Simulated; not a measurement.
# ZnWO6Sr2, r2SCAN: a self-consistent calculation at fixed positions

Program: an electronic-structure code (development build), plane waves with its own PAW datasets. The cell matches entry 1541623 of the Crystallography Open Database, at 1.015 times its volume per atom.

## Input

Lengths are in Å, energies in eV and positions fractional. Keys for the starting density, mixing and convergence are left out.

```yaml
crystal:
  lattice:
    - [0.0, 3.997656, 3.997656]
    - [3.997656, 0.0, 3.997656]
    - [3.997656, 3.997656, 0.0]
  atoms:
    - { symbol: Zn, position: [0.5, 0.5, 0.5] }
    - { symbol: W, position: [0.0, 0.0, 0.0] }
    - { symbol: O, position: [0.725, 0.275, 0.275] }
    - { symbol: O, position: [0.275, 0.725, 0.275] }
    - { symbol: O, position: [0.275, 0.725, 0.725] }
    - { symbol: O, position: [0.725, 0.275, 0.725] }
    - { symbol: O, position: [0.275, 0.275, 0.725] }
    - { symbol: O, position: [0.725, 0.725, 0.275] }
    - { symbol: Sr, position: [0.25, 0.25, 0.25] }
    - { symbol: Sr, position: [0.75, 0.75, 0.75] }
kpoints:
  mp_grid: { grid: [4, 4, 4], shift: [0.0, 0.0, 0.0] }
magnetization:
  spin_polarized: false
scf:
  occupations: { method: fermi_dirac }
  lower_state_search: "off"
hamiltonian:
  pseudopotentials: { kind: paw }
  xc: r2scan
basis:
  ecutwfc: 500
```

## Result

- Free energy: -24247.8817 eV per cell, -2424.7882 eV per atom (its zero depends on the PAW datasets)
- Energy extrapolated to zero smearing: -24247.8470 eV per cell
- Valence electrons: 82
- k-points at the start of the run: 8
- Spin: not polarised

Electrons near each atom are the smooth valence density's integral over a sphere (radii in Å: Zn 1.40, W 1.40, O 0.95, Sr 1.40). The spheres may overlap, only waves up to 11 Å⁻¹ are summed, and the values aren't ionic charges.

| Atom | Electrons |
|---|---|
| Zn 1 | 14.21 |
| W 2 | 11.90 |
| O 3 | 5.69 |
| O 4 | 5.69 |
| O 5 | 5.69 |
| O 6 | 5.69 |
| O 7 | 5.69 |
| O 8 | 5.69 |
| Sr 9 | 8.00 |
| Sr 10 | 8.00 |

Long-wave Fourier components of the smooth valence density, as its integral over the cell times exp(-iG·r), in electrons:

| h k l | d, Å | Re | Im |
|---|---|---|---|
| 0 0 1 | 4.616 | -4.99 | 0.00 |
| 0 1 0 | 4.616 | -4.99 | 0.00 |
| 1 0 0 | 4.616 | -4.99 | 0.00 |
| 1 1 1 | 4.616 | -4.99 | 0.00 |
| 0 1 1 | 3.998 | 17.3 | 0.00 |
| 1 0 1 | 3.998 | 17.3 | 0.00 |
| 1 1 0 | 3.998 | 17.3 | 0.00 |
| 0 1 -1 | 2.827 | 15.4 | 0.00 |
| 1 0 -1 | 2.827 | 15.4 | 0.00 |
| 1 1 2 | 2.827 | 15.4 | 0.00 |
| 1 2 1 | 2.827 | 15.4 | 0.00 |
| 1 -1 0 | 2.827 | 15.4 | 0.00 |
| 2 1 1 | 2.827 | 15.4 | 0.00 |
| 0 2 1 | 2.411 | -0.95 | 0.00 |

This state isn't known to be the ground state.
